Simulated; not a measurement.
# Sn4Co2, r2SCAN +U: a self-consistent calculation at fixed positions

Program: an electronic-structure code (development build), plane waves with its own PAW datasets. The cell is a crystal's, with a point defect. It was generated, and needn't be a real material.

## Input

Lengths are in Å, energies in eV and positions fractional. Keys for the starting density, mixing and convergence are left out.

```yaml
crystal:
  lattice:
    - [-3.18425, 3.142843, 2.700788]
    - [3.337128, -3.269687, 3.027055]
    - [3.174689, 3.260126, -2.848739]
  atoms:
    - { symbol: Sn, position: [0.66246, 0.136619, 0.829051] }
    - { symbol: Sn, position: [0.201949, 0.305587, 0.444372] }
    - { symbol: Sn, position: [0.327447, 0.80898, 0.14901] }
    - { symbol: Co, position: [0.822804, 0.563459, 0.516778] }
    - { symbol: Co, position: [0.294329, 0.306666, 0.104549] }
    - { symbol: Sn, position: [0.729409, 0.769262, 0.905726] }
kpoints:
  mp_grid: { grid: [4, 4, 4], shift: [0.5, 0.5, 0.5] }
magnetization:
  spin_polarized: false
scf:
  occupations: { method: fermi_dirac, width: 0.0835 }
  lower_state_search: "off"
hamiltonian:
  pseudopotentials: { kind: paw }
  xc: r2scan
  hubbard:
    projectors: all-electron-ortho-atomic
    sites: [{ species: Co, l: d, u_eff: 6.95 }]
basis:
  ecutwfc: 500
```

## Result

- Free energy: -34400.9495 eV per cell, -5733.4916 eV per atom (its zero depends on the PAW datasets)
- Energy extrapolated to zero smearing: -34400.9155 eV per cell
- Valence electrons: 90
- k-points at the start of the run: 32
- Spin: not polarised

Electrons near each atom are the smooth valence density's integral over a sphere (radii in Å: Sn 1.40, Co 1.39). The spheres may overlap, only waves up to 11 Å⁻¹ are summed, and the values aren't ionic charges.

| Atom | Electrons |
|---|---|
| Sn 1 | 12.48 |
| Sn 2 | 12.83 |
| Sn 3 | 12.32 |
| Co 4 | 16.40 |
| Co 5 | 17.19 |
| Sn 6 | 12.82 |

Eigenvalues of the Hubbard occupation matrices (for one spin):

- Co 4 3d: 0.05 0.92 0.96 0.98 0.99
- Co 5 3d: 0.29 0.90 0.95 0.96 0.97

Long-wave Fourier components of the smooth valence density, as its integral over the cell times exp(-iG·r), in electrons:

| h k l | d, Å | Re | Im |
|---|---|---|---|
| 1 -1 0 | 4.564 | 11.6 | -1.39 |
| 0 0 1 | 4.559 | 7.37 | -4.40 |
| 0 1 0 | 4.414 | -10.3 | -5.77 |
| 0 1 -1 | 4.362 | 22.6 | -3.19 |
| 1 0 -1 | 4.184 | 15.1 | -7.83 |
| 1 0 0 | 4.171 | -6.09 | -0.97 |
| 1 -1 -1 | 3.252 | 0.25 | 18.2 |
| 1 -1 1 | 3.199 | 4.64 | 5.51 |
| 1 1 -1 | 2.858 | 12.1 | 12.2 |
| 1 -2 0 | 2.661 | -20.0 | 21.6 |
| 1 -2 1 | 2.635 | 24.4 | -7.17 |
| 0 1 1 | 2.614 | 10.8 | 5.24 |
| 0 1 -2 | 2.582 | -15.2 | -6.64 |
| 1 0 -2 | 2.557 | 30.0 | 0.87 |

This state isn't known to be the ground state.
